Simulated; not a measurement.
# Os2As4, a composed functional: a self-consistent calculation at fixed positions

Program: an electronic-structure code (development build), plane waves with its own PAW datasets. The cell is disordered. It was generated, and needn't be a real material.

## Input

Lengths are in Å, energies in eV and positions fractional. Keys for the starting density, mixing and convergence are left out.

```yaml
crystal:
  lattice:
    - [4.743389, 0.49904, -0.398858]
    - [0.585344, 5.159791, -0.20707]
    - [0.319837, 0.218892, 4.68385]
  atoms:
    - { symbol: Os, position: [0.36688, 0.116306, 0.310195] }
    - { symbol: Os, position: [0.856989, 0.163497, 0.657327] }
    - { symbol: As, position: [0.714967, 0.464088, 0.134229] }
    - { symbol: As, position: [0.303321, 0.385884, 0.806686] }
    - { symbol: As, position: [0.384279, 0.852963, 0.815128] }
    - { symbol: As, position: [0.924065, 0.881837, 0.161911] }
kpoints:
  mp_grid: { grid: [4, 4, 4], shift: [0.5, 0.5, 0.0] }
magnetization:
  spin_polarized: false
scf:
  occupations: { method: cold, width: 0.0688 }
  lower_state_search: "off"
hamiltonian:
  pseudopotentials: { kind: paw }
  xc: { exchange: { rpw86: 0.42, pbe: 0.58 }, correlation: vwn5 }
basis:
  ecutwfc: 420
```

## Result

- Free energy: -42634.6689 eV per cell, -7105.7781 eV per atom (its zero depends on the PAW datasets)
- Energy extrapolated to zero smearing: -42634.6689 eV per cell
- Valence electrons: 92
- k-points at the start of the run: 32
- Spin: not polarised

Electrons near each atom are the smooth valence density's integral over a sphere (radii in Å: Os 1.40, As 1.40). The spheres may overlap, only waves up to 11 Å⁻¹ are summed, and the values aren't ionic charges.

| Atom | Electrons |
|---|---|
| Os 1 | 14.71 |
| Os 2 | 14.68 |
| As 3 | 14.05 |
| As 4 | 14.21 |
| As 5 | 14.15 |
| As 6 | 14.10 |

Long-wave Fourier components of the smooth valence density, as the integral over the cell of the density times exp(-iG·r), in electrons:

| h k l | d, Å | Re | Im |
|---|---|---|---|
| 0 1 0 | 5.071 | 11.4 | -12.1 |
| 0 0 1 | 4.699 | 12.6 | 2.01 |
| 1 0 0 | 4.670 | -5.61 | -1.64 |
| 1 1 0 | 3.884 | 5.51 | -2.99 |
| 0 1 1 | 3.476 | -4.71 | 7.36 |
| 0 1 -1 | 3.418 | -12.9 | 13.8 |
| 1 0 -1 | 3.336 | -16.3 | 7.03 |
| 1 0 1 | 3.289 | 12.4 | -3.83 |
| 1 -1 0 | 3.113 | 5.39 | -6.42 |
| 1 1 1 | 2.996 | 3.90 | 6.27 |
| 1 1 -1 | 2.992 | 0.32 | -7.83 |
| 1 -1 -1 | 2.619 | 33.4 | 4.28 |
| 1 -1 1 | 2.572 | -22.3 | -16.4 |
| 0 2 0 | 2.535 | 4.94 | 16.3 |

This state isn't known to be the ground state.
